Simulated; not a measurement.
# Ce2PbO2, LDA: a self-consistent calculation at fixed positions

Program: an electronic-structure code (development build), plane waves with its own PAW datasets. The cell is a known structure type with other elements put in, then strained and with its atoms displaced. It was generated, and needn't be a real material.

## Input

Lengths are in Å, energies in eV and positions fractional. Keys for the starting density, mixing and convergence are left out.

```yaml
crystal:
  lattice:
    - [-0.002905, 4.062194, 9.7e-05]
    - [4.06102, -0.002905, -0.000918]
    - [2.030621, 2.029479, -6.913937]
  atoms:
    - { symbol: Ce, position: [0.308781, 0.354555, 0.338642], spin: 1, spin_axis: [0.27124, 0.27109, -0.92354] }
    - { symbol: Ce, position: [0.603428, 0.643967, 0.697463], spin: -1, spin_axis: [0.27124, 0.27109, -0.92354] }
    - { symbol: Pb, position: [0.998421, 0.017653, 0.98939] }
    - { symbol: O, position: [0.24833, 0.765356, 0.466965] }
    - { symbol: O, position: [0.756139, 0.266586, 0.500144] }
kpoints:
  mp_grid: { grid: [5, 5, 3], shift: [0.0, 0.0, 0.0] }
magnetization:
  noncollinear: true
  spin_orbit: false
scf:
  occupations: { method: fermi_dirac }
hamiltonian:
  pseudopotentials: { kind: paw }
  xc: lda
basis:
  ecutwfc: 420
```

## Result

- Free energy: -25514.6886 eV per cell, -5102.9377 eV per atom (its zero depends on the PAW datasets)
- Energy extrapolated to zero smearing: -25514.5138 eV per cell
- Valence electrons: 50
- k-points at the start of the run: 38
- Spin: spinor wavefunctions
- Total spin moment of the cell: about (-0.2, -0.2, 0.8) μB

Electrons near each atom are the smooth valence density's integral over a sphere (radii in Å: Ce 1.40, Pb 1.40, O 0.95). The spheres may overlap, only waves up to 11 Å⁻¹ are summed, and the values aren't ionic charges. The spin moments are the program's own, under a smooth weight round each atom that overlaps its neighbours', so an atom can show some of a neighbour's spin and they needn't add up to the total.

| Atom | Electrons | Spin moment (x, y, z), μB |
|---|---|---|
| Ce 1 | 9.49 | -0.06, -0.06, 0.20 |
| Ce 2 | 9.27 | -0.17, -0.17, 0.58 |
| Pb 3 | 12.08 | 0.00, 0.00, -0.01 |
| O 4 | 5.67 | 0.00, 0.00, 0.00 |
| O 5 | 5.65 | 0.00, 0.00, 0.00 |

Long-wave Fourier components of the smooth valence density, as its integral over the cell times exp(-iG·r), in electrons:

| h k l | d, Å | Re | Im |
|---|---|---|---|
| 0 0 1 | 6.913 | -7.36 | 0.57 |
| 1 0 0 | 3.897 | 2.19 | -2.07 |
| 1 0 1 | 3.897 | 2.19 | -0.36 |
| 0 1 1 | 3.897 | 4.79 | 0.24 |
| 0 1 0 | 3.896 | 1.37 | -1.11 |
| 0 0 2 | 3.457 | 10.9 | 4.74 |
| 0 1 2 | 3.048 | 14.8 | -2.12 |
| 1 0 -1 | 3.048 | 16.8 | 2.98 |
| 1 0 2 | 3.047 | 19.0 | 1.96 |
| 0 1 -1 | 3.046 | 15.7 | -0.07 |
| 1 -1 0 | 2.874 | 6.54 | 2.39 |
| 1 1 1 | 2.870 | 6.67 | 1.24 |
| 1 -1 -1 | 2.654 | 11.6 | -1.05 |
| 1 -1 1 | 2.654 | 11.3 | 2.27 |

This state isn't known to be the ground state. An open f shell has many self-consistent states, and a run often ends in a higher one.
